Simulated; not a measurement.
# IrO6Ba2Sr, PBE: a self-consistent calculation at fixed positions

Program: an electronic-structure code (development build), plane waves with its own PAW datasets. The cell is strained, with displaced atoms. It was generated, and needn't be a real material.

## Input

Lengths are in Å, energies in eV and positions fractional. Keys for the starting density, mixing and convergence are left out.

```yaml
crystal:
  lattice:
    - [6.145805, -0.045739, 0.022485]
    - [2.988402, 5.317294, 0.044317]
    - [3.033535, 1.771437, 5.034624]
  atoms:
    - { symbol: Ir, position: [0.504964, 0.492059, 0.500624] }
    - { symbol: O, position: [0.707935, 0.723415, 0.26734] }
    - { symbol: O, position: [0.257174, 0.724658, 0.737924] }
    - { symbol: O, position: [0.722616, 0.258034, 0.730167] }
    - { symbol: O, position: [0.282642, 0.280255, 0.725134] }
    - { symbol: O, position: [0.261832, 0.757385, 0.270377] }
    - { symbol: O, position: [0.729675, 0.281264, 0.277966] }
    - { symbol: Ba, position: [0.25025, 0.239458, 0.266913] }
    - { symbol: Ba, position: [0.750593, 0.733524, 0.772082] }
    - { symbol: Sr, position: [0.000988, 0.003725, 0.991735] }
kpoints:
  mp_grid: { grid: [4, 4, 4], shift: [0.5, 0.5, 0.5] }
magnetization:
  spin_polarized: false
scf:
  occupations: { method: fermi_dirac, width: 0.1392 }
  lower_state_search: "off"
hamiltonian:
  pseudopotentials: { kind: paw }
  xc: pbe
basis:
  ecutwfc: 420
```

## Result

- Free energy: -30788.5640 eV per cell, -3078.8564 eV per atom (its zero depends on the PAW datasets)
- Energy extrapolated to zero smearing: -30788.3422 eV per cell
- Valence electrons: 83
- k-points at the start of the run: 32
- Spin: not polarised

Electrons near each atom are the smooth valence density's integral over a sphere (radii in Å: Ir 1.40, O 0.95, Ba 1.40, Sr 1.40). The spheres may overlap, only waves up to 11 Å⁻¹ are summed, and the values aren't ionic charges.

| Atom | Electrons |
|---|---|
| Ir 1 | 16.77 |
| O 2 | 5.68 |
| O 3 | 5.61 |
| O 4 | 5.65 |
| O 5 | 5.69 |
| O 6 | 5.60 |
| O 7 | 5.67 |
| Ba 8 | 7.31 |
| Ba 9 | 7.31 |
| Sr 10 | 8.28 |

Long-wave Fourier components of the smooth valence density, as its integral over the cell times exp(-iG·r), in electrons:

| h k l | d, Å | Re | Im |
|---|---|---|---|
| 1 0 0 | 5.071 | -11.1 | 0.11 |
| 0 1 0 | 5.017 | -10.4 | -0.71 |
| 0 0 1 | 5.012 | -10.2 | 0.45 |
| 1 1 1 | 4.985 | -14.4 | -0.09 |
| 0 1 1 | 4.372 | 18.9 | 1.49 |
| 1 0 1 | 4.369 | 18.8 | 1.28 |
| 1 1 0 | 4.305 | 19.5 | -0.81 |
| 1 -1 0 | 3.111 | 13.2 | -2.41 |
| 1 0 -1 | 3.086 | 13.5 | -0.09 |
| 2 1 1 | 3.072 | 14.3 | -1.24 |
| 1 1 2 | 3.070 | 13.5 | 0.60 |
| 0 1 -1 | 3.061 | 12.9 | 2.65 |
| 1 2 1 | 3.049 | 13.8 | 0.63 |
| 1 -1 -1 | 2.652 | -2.94 | 0.86 |

This state isn't known to be the ground state.
